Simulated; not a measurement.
# La3Os2O10, r2SCAN: a self-consistent calculation at fixed positions

Program: an electronic-structure code (development build), plane waves with its own PAW datasets. The cell matches entry 1004047 of the Crystallography Open Database, at 1.026 times its volume per atom.

## Input

Lengths are in Å, energies in eV and positions fractional. Keys for the starting density, mixing and convergence are left out.

```yaml
crystal:
  lattice:
    - [3.98906162, 4.01528222, 0.0]
    - [3.98906162, -4.01528222, 0.0]
    - [3.05312722, 0.0, -6.32697142]
  atoms:
    - { symbol: La, position: [0.5, 0.5, 0.0] }
    - { symbol: La, position: [0.24319, 0.75681, 0.5] }
    - { symbol: La, position: [0.75681, 0.24319, 0.5] }
    - { symbol: Os, position: [0.13397, 0.13397, 0.82162] }
    - { symbol: Os, position: [0.86603, 0.86603, 0.17838] }
    - { symbol: O, position: [0.86059, 0.86059, 0.8941] }
    - { symbol: O, position: [0.13941, 0.13941, 0.1059] }
    - { symbol: O, position: [0.37728, 0.90258, 0.78779] }
    - { symbol: O, position: [0.09742, 0.62272, 0.21221] }
    - { symbol: O, position: [0.62272, 0.09742, 0.21221] }
    - { symbol: O, position: [0.90258, 0.37728, 0.78779] }
    - { symbol: O, position: [0.40242, 0.40242, 0.71862] }
    - { symbol: O, position: [0.59758, 0.59758, 0.28138] }
    - { symbol: O, position: [0.17857, 0.17857, 0.52311] }
    - { symbol: O, position: [0.82143, 0.82143, 0.47689] }
kpoints:
  mp_grid: { grid: [4, 4, 3], shift: [0.5, 0.5, 0.0] }
magnetization:
  spin_polarized: false
scf:
  occupations: { method: fermi_dirac, width: 0.0648 }
  lower_state_search: "off"
hamiltonian:
  pseudopotentials: { kind: paw }
  xc: r2scan
basis:
  ecutwfc: 500
```

## Result

- Free energy: -47286.9918 eV per cell, -3152.4661 eV per atom (its zero depends on the PAW datasets)
- Energy extrapolated to zero smearing: -47286.9468 eV per cell
- Valence electrons: 125
- k-points at the start of the run: 16
- Spin: not polarised

Electrons near each atom are the smooth valence density's integral over a sphere (radii in Å: La 1.40, Os 1.40, O 0.95). The spheres may overlap, only waves up to 11 Å⁻¹ are summed, and the values aren't ionic charges.

| Atom | Electrons |
|---|---|
| La 1 | 8.10 |
| La 2 | 8.12 |
| La 3 | 8.12 |
| Os 4 | 15.68 |
| Os 5 | 15.68 |
| O 6 | 5.71 |
| O 7 | 5.71 |
| O 8 | 5.71 |
| O 9 | 5.71 |
| O 10 | 5.71 |
| O 11 | 5.71 |
| O 12 | 5.79 |
| O 13 | 5.79 |
| O 14 | 5.73 |
| O 15 | 5.73 |

Long-wave Fourier components of the smooth valence density, as its integral over the cell times exp(-iG·r), in electrons:

| h k l | d, Å | Re | Im |
|---|---|---|---|
| 0 0 1 | 6.327 | 4.28 | 0.00 |
| 0 1 0 | 5.355 | 14.2 | 0.00 |
| 1 0 0 | 5.355 | 14.2 | 0.00 |
| 0 1 1 | 4.955 | 22.7 | 0.00 |
| 1 0 1 | 4.955 | 22.7 | 0.00 |
| 1 -1 0 | 4.015 | 27.0 | 0.00 |
| 1 1 1 | 3.946 | 21.3 | 0.00 |
| 1 1 0 | 3.593 | 5.09 | 0.00 |
| 0 1 -1 | 3.558 | -14.1 | 0.00 |
| 1 0 -1 | 3.558 | -14.1 | 0.00 |
| 1 -1 1 | 3.390 | 14.5 | 0.00 |
| 1 -1 -1 | 3.390 | 14.5 | 0.00 |
| 0 1 2 | 3.218 | -0.07 | 0.00 |
| 1 0 2 | 3.218 | -0.07 | 0.00 |

This state isn't known to be the ground state.
